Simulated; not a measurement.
# Pr6As6, r2SCAN: a self-consistent calculation at fixed positions

Program: an electronic-structure code (development build), plane waves with its own PAW datasets. The cell is a known structure type with other elements put in, at an estimated volume. It was generated, and needn't be a real material.

## Input

Lengths are in Å, energies in eV and positions fractional. Keys for the starting density, mixing and convergence are left out.

```yaml
crystal:
  lattice:
    - [8.032508, 0.0, 0.0]
    - [-4.016254, 6.956359, 0.0]
    - [0.0, 0.0, 6.046557]
  atoms:
    - { symbol: Pr, position: [0.642, 0.0, 0.5] }
    - { symbol: Pr, position: [0.358, 0.358, 0.5] }
    - { symbol: Pr, position: [0.0, 0.642, 0.5] }
    - { symbol: As, position: [0.0, 0.0, 0.294] }
    - { symbol: As, position: [0.0, 0.0, 0.706] }
    - { symbol: Pr, position: [0.307, 0.0, 0.0] }
    - { symbol: Pr, position: [0.693, 0.693, 0.0] }
    - { symbol: Pr, position: [0.0, 0.307, 0.0] }
    - { symbol: As, position: [0.3333, 0.6667, 0.206] }
    - { symbol: As, position: [0.3334, 0.6667, 0.794] }
    - { symbol: As, position: [0.6667, 0.3333, 0.206] }
    - { symbol: As, position: [0.6667, 0.3334, 0.794] }
kpoints:
  mp_grid: { grid: [3, 3, 3], shift: [0.0, 0.0, 0.5] }
magnetization:
  spin_polarized: false
scf:
  occupations: { method: fermi_dirac }
hamiltonian:
  pseudopotentials: { kind: paw }
  xc: r2scan
basis:
  ecutwfc: 500
```

## Result

- Free energy: -70887.6429 eV per cell, -5907.3036 eV per atom (its zero depends on the PAW datasets)
- Energy extrapolated to zero smearing: -70886.5852 eV per cell
- Valence electrons: 168
- k-points at the start of the run: 14 (the crystal's symmetry wasn't imposed)
- Spin: not polarised

Electrons near each atom are the smooth valence density's integral over a sphere (radii in Å: Pr 1.40, As 1.40). The spheres may overlap, only waves up to 11 Å⁻¹ are summed, and the values aren't ionic charges.

| Atom | Electrons |
|---|---|
| Pr 1 | 10.35 |
| Pr 2 | 10.35 |
| Pr 3 | 10.35 |
| As 4 | 14.22 |
| As 5 | 14.22 |
| Pr 6 | 10.39 |
| Pr 7 | 10.39 |
| Pr 8 | 10.39 |
| As 9 | 14.21 |
| As 10 | 14.21 |
| As 11 | 14.21 |
| As 12 | 14.21 |

Long-wave Fourier components of the smooth valence density, as the integral over the cell of the density times exp(-iG·r), in electrons:

| h k l | d, Å | Re | Im |
|---|---|---|---|
| 0 1 0 | 6.956 | 0.48 | 0.00 |
| 1 0 0 | 6.956 | 0.48 | 0.00 |
| 1 -1 0 | 6.956 | 0.47 | 0.00 |
| 0 0 1 | 6.047 | 7.34 | 0.00 |
| 0 1 1 | 4.564 | -8.74 | 0.00 |
| 0 1 -1 | 4.564 | -8.76 | 0.00 |
| 1 0 1 | 4.564 | -8.74 | -0.01 |
| 1 0 -1 | 4.564 | -8.76 | 0.01 |
| 1 -1 1 | 4.564 | -8.75 | 0.01 |
| 1 -1 -1 | 4.564 | -8.74 | -0.01 |
| 1 1 0 | 4.016 | 48.4 | -0.06 |
| 1 -2 0 | 4.016 | 48.4 | -0.03 |
| 2 -1 0 | 4.016 | 48.4 | 0.03 |
| 0 2 0 | 3.478 | 0.42 | 0.01 |

This state isn't known to be the ground state. Spin polarisation was switched off, and a magnetic state may lie much lower.
